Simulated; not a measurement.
# PbTiO3, a composed functional: a self-consistent calculation at fixed positions

Program: an electronic-structure code (development build), plane waves with its own PAW datasets. The cell matches entry 2107531 of the Crystallography Open Database, at 1.000 times its volume per atom.

## Input

Lengths are in Å, energies in eV and positions fractional. Keys for the starting density, mixing and convergence are left out.

```yaml
crystal:
  lattice:
    - [3.96470842, 0.0, 0.0]
    - [0.0, 3.96470842, 0.0]
    - [0.0, 0.0, 3.96470842]
  atoms:
    - { symbol: Pb, position: [0.0, 0.0, 0.0] }
    - { symbol: Ti, position: [0.5, 0.5, 0.5], spin: 1.0 }
    - { symbol: O, position: [0.0, 0.5, 0.5] }
    - { symbol: O, position: [0.5, 0.0, 0.5] }
    - { symbol: O, position: [0.5, 0.5, 0.0] }
kpoints:
  mp_grid: { grid: [3, 3, 3], shift: [0, 0, 0] }
magnetization:
  spin_polarized: true
scf:
  occupations: { method: fermi_dirac }
hamiltonian:
  pseudopotentials: { kind: paw }
  xc:
    exchange: pbe
    correlation: pbe
    exx: { coeff: 0.124, omega: 0.189 }
basis:
  ecutwfc: 420
```

## Result

The hybrid ran on the mesh above. Its free energy and density were then corrected to a 5×5×5 mesh, by adding the change that a PBE run showed between the two meshes.

- Free energy: -16113.4658 eV per cell, -3222.6932 eV per atom (its zero depends on the PAW datasets)
- Valence electrons: 44
- k-points at the start of the run: 4
- Spin: collinear, with every site's spin moment under 0.01 μB

Electrons near each atom are the smooth valence density's integral over a sphere (radii in Å: Pb 1.40, Ti 1.40, O 0.95). The spheres may overlap, only waves up to 11 Å⁻¹ are summed, and the values aren't ionic charges.

| Atom | Electrons |
|---|---|
| Pb 1 | 11.76 |
| Ti 2 | 11.75 |
| O 3 | 5.71 |
| O 4 | 5.71 |
| O 5 | 5.71 |

Long-wave Fourier components of the smooth valence density, as its integral over the cell times exp(-iG·r), in electrons:

| h k l | d, Å | Re | Im |
|---|---|---|---|
| 0 0 1 | 3.965 | -4.34 | 0.00 |
| 0 1 0 | 3.965 | -4.34 | 0.00 |
| 1 0 0 | 3.965 | -4.34 | 0.00 |
| 0 1 1 | 2.804 | 9.34 | 0.00 |
| 0 1 -1 | 2.804 | 9.34 | 0.00 |
| 1 0 1 | 2.804 | 9.34 | 0.00 |
| 1 0 -1 | 2.804 | 9.34 | 0.00 |
| 1 1 0 | 2.804 | 9.34 | 0.00 |
| 1 -1 0 | 2.804 | 9.34 | 0.00 |
| 1 1 1 | 2.289 | 10.6 | 0.00 |
| 1 1 -1 | 2.289 | 10.6 | 0.00 |
| 1 -1 1 | 2.289 | 10.6 | 0.00 |
| 1 -1 -1 | 2.289 | 10.6 | 0.00 |
| 0 0 2 | 1.982 | 17.9 | 0.00 |

This state isn't known to be the ground state.
